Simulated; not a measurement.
# LuH2, HSE06: a self-consistent calculation at fixed positions

Program: an electronic-structure code (development build), plane waves with its own PAW datasets. The cell is strained, with displaced atoms. It was generated, and needn't be a real material.

## Input

Lengths are in Å, energies in eV and positions fractional. Keys for the starting density, mixing and convergence are left out.

```yaml
crystal:
  lattice:
    - [-0.036786, 2.581934, 2.569852]
    - [2.624147, 0.021816, 2.511251]
    - [2.693573, 2.592757, -0.047609]
  atoms:
    - { symbol: Lu, position: [0.038011, 0.00888, 0.976674] }
    - { symbol: H, position: [0.245128, 0.246433, 0.247326] }
    - { symbol: H, position: [0.74406, 0.73766, 0.711511] }
kpoints:
  mp_grid: { grid: [4, 4, 4], shift: [0, 0, 0] }
magnetization:
  spin_polarized: false
scf:
  occupations: { method: cold, width: 0.0526 }
hamiltonian:
  pseudopotentials: { kind: paw }
  xc: hse06
basis:
  ecutwfc: 420
```

## Result

The hybrid ran on the mesh above. Its free energy and density were then corrected to a 6×6×6 mesh, by adding the change that a PBE run showed between the two meshes.

- Free energy: -14765.9274 eV per cell, -4921.9758 eV per atom (its zero depends on the PAW datasets)
- Valence electrons: 27
- k-points at the start of the run: 36
- Spin: not polarised

Electrons near each atom are the smooth valence density's integral over a sphere (radii in Å: Lu 1.40, H 0.66). The spheres may overlap, only waves up to 11 Å⁻¹ are summed, and the values aren't ionic charges.

| Atom | Electrons |
|---|---|
| Lu 1 | 22.81 |
| H 2 | 0.68 |
| H 3 | 0.68 |

Long-wave Fourier components of the smooth valence density, as its integral over the cell times exp(-iG·r), in electrons:

| h k l | d, Å | Re | Im |
|---|---|---|---|
| 0 0 1 | 3.055 | 16.9 | 2.50 |
| 1 0 0 | 3.039 | 16.8 | -4.08 |
| 1 1 1 | 2.983 | 17.1 | -2.48 |
| 0 1 0 | 2.950 | 16.9 | -0.95 |
| 0 1 1 | 2.675 | 14.6 | 1.21 |
| 1 0 1 | 2.576 | 14.3 | -1.66 |
| 1 1 0 | 2.563 | 13.6 | -4.65 |
| 1 0 -1 | 1.889 | 11.9 | -4.54 |
| 1 1 2 | 1.867 | 12.5 | 0.27 |
| 1 -1 0 | 1.844 | 12.2 | -2.11 |
| 2 1 1 | 1.821 | 11.3 | -4.08 |
| 1 2 1 | 1.814 | 11.9 | -2.08 |
| 0 1 -1 | 1.813 | 11.9 | -2.33 |
| 0 1 2 | 1.625 | 9.62 | 2.34 |

This state isn't known to be the ground state.
